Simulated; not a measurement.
# Pd2LaSi2, BLYP: a self-consistent calculation at fixed positions

Program: an electronic-structure code (development build), plane waves with its own PAW datasets. The cell is a known structure type with other elements put in, then strained and with its atoms displaced. It was generated, and needn't be a real material.

## Input

Lengths are in Å, energies in eV and positions fractional. Keys for the starting density, mixing and convergence are left out.

```yaml
crystal:
  lattice:
    - [-0.018472, 4.126746, 0.050579]
    - [4.431924, -0.018472, -0.063106]
    - [2.284285, 1.991974, -5.243373]
  atoms:
    - { symbol: Pd, position: [0.691614, 0.263015, 0.513652] }
    - { symbol: Pd, position: [0.212608, 0.715704, 0.537073] }
    - { symbol: La, position: [0.026107, 0.010007, 0.023365] }
    - { symbol: Si, position: [0.363629, 0.34569, 0.262732] }
    - { symbol: Si, position: [0.629127, 0.695472, 0.685924] }
kpoints:
  mp_grid: { grid: [5, 5, 4], shift: [0.5, 0.5, 0.5] }
magnetization:
  spin_polarized: false
scf:
  occupations: { method: fermi_dirac }
  lower_state_search: "off"
hamiltonian:
  pseudopotentials: { kind: paw }
  xc: blyp
basis:
  ecutwfc: 420
```

## Result

- Free energy: -21525.7344 eV per cell, -4305.1469 eV per atom (its zero depends on the PAW datasets)
- Energy extrapolated to zero smearing: -21525.6813 eV per cell
- Valence electrons: 55
- k-points at the start of the run: 50
- Spin: not polarised

Electrons near each atom are the smooth valence density's integral over a sphere (radii in Å: Pd 1.40, La 1.40, Si 1.40). The spheres may overlap, only waves up to 11 Å⁻¹ are summed, and the values aren't ionic charges.

| Atom | Electrons |
|---|---|
| Pd 1 | 17.66 |
| Pd 2 | 17.71 |
| La 3 | 8.20 |
| Si 4 | 3.48 |
| Si 5 | 4.00 |

Long-wave Fourier components of the smooth valence density, as the integral over the cell of the density times exp(-iG·r), in electrons:

| h k l | d, Å | Re | Im |
|---|---|---|---|
| 0 0 1 | 5.234 | -24.2 | 3.58 |
| 0 1 1 | 4.123 | 4.94 | -1.58 |
| 0 1 0 | 4.038 | 0.01 | -0.45 |
| 1 0 0 | 3.870 | 1.38 | -1.60 |
| 1 0 1 | 3.808 | 7.10 | -1.59 |
| 1 -1 0 | 3.032 | -16.2 | -5.42 |
| 1 1 1 | 3.007 | -17.0 | -6.20 |
| 0 1 2 | 2.781 | 4.60 | -0.94 |
| 0 1 -1 | 2.704 | 9.30 | 0.88 |
| 1 0 -1 | 2.696 | 4.46 | -0.34 |
| 1 -1 -1 | 2.667 | 22.5 | 8.15 |
| 1 0 2 | 2.633 | -0.45 | -0.83 |
| 0 0 2 | 2.617 | 21.0 | -7.74 |
| 1 1 2 | 2.610 | 23.0 | -0.48 |

This state isn't known to be the ground state.
